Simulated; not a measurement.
# LuKS2, a composed functional: a self-consistent calculation at fixed positions

Program: an electronic-structure code (development build), plane waves with its own PAW datasets. The cell is strained, with displaced atoms. It was generated, and needn't be a real material.

## Input

Lengths are in Å, energies in eV and positions fractional. Keys for the starting density, mixing and convergence are left out.

```yaml
crystal:
  lattice:
    - [3.976914, -0.003938, 0.013625]
    - [-1.991867, 3.417256, -0.003919]
    - [-1.964441, 1.146565, 7.375439]
  atoms:
    - { symbol: Lu, position: [0.382588, 0.474185, 0.474303] }
    - { symbol: K, position: [0.973363, 0.028503, 0.070651] }
    - { symbol: S, position: [0.273614, 0.702349, 0.733632] }
    - { symbol: S, position: [0.811888, 0.312563, 0.276836] }
kpoints:
  mp_grid: { grid: [5, 5, 3], shift: [0.5, 0.0, 0.5] }
magnetization:
  spin_polarized: false
scf:
  occupations: { method: fermi_dirac }
  lower_state_search: "off"
hamiltonian:
  pseudopotentials: { kind: paw }
  xc: { exchange: { pbe: 0.52, rpw86: 0.48 }, correlation: pbe }
basis:
  ecutwfc: 420
```

## Result

- Free energy: -18135.3557 eV per cell, -4533.8389 eV per atom (its zero depends on the PAW datasets)
- Energy extrapolated to zero smearing: -18135.3556 eV per cell
- Valence electrons: 46
- k-points at the start of the run: 38
- Spin: not polarised

Electrons near each atom are the smooth valence density's integral over a sphere (radii in Å: Lu 1.40, K 1.40, S 1.32). The spheres may overlap, only waves up to 11 Å⁻¹ are summed, and the values aren't ionic charges.

| Atom | Electrons |
|---|---|
| Lu 1 | 22.95 |
| K 2 | 8.01 |
| S 3 | 5.25 |
| S 4 | 5.63 |

Long-wave Fourier components of the smooth valence density, as its integral over the cell times exp(-iG·r), in electrons:

| h k l | d, Å | Re | Im |
|---|---|---|---|
| 0 0 1 | 7.381 | -17.0 | -6.91 |
| 0 0 2 | 3.691 | 14.8 | 1.88 |
| 1 0 0 | 3.397 | -7.16 | -11.6 |
| 1 -1 -1 | 3.396 | -10.5 | -3.91 |
| 0 1 0 | 3.374 | -14.8 | -3.91 |
| 1 -1 0 | 3.290 | 14.3 | 13.1 |
| 1 0 -1 | 3.273 | 13.5 | 14.5 |
| 0 1 1 | 3.265 | 16.0 | 3.01 |
| 1 0 1 | 2.927 | 20.0 | 10.4 |
| 1 -1 -2 | 2.915 | 22.4 | 8.15 |
| 0 1 -1 | 2.904 | 26.7 | 1.15 |
| 1 -1 1 | 2.723 | -7.68 | -11.2 |
| 0 1 2 | 2.707 | -9.45 | -11.8 |
| 1 0 -2 | 2.705 | -11.9 | -2.80 |

This state isn't known to be the ground state.
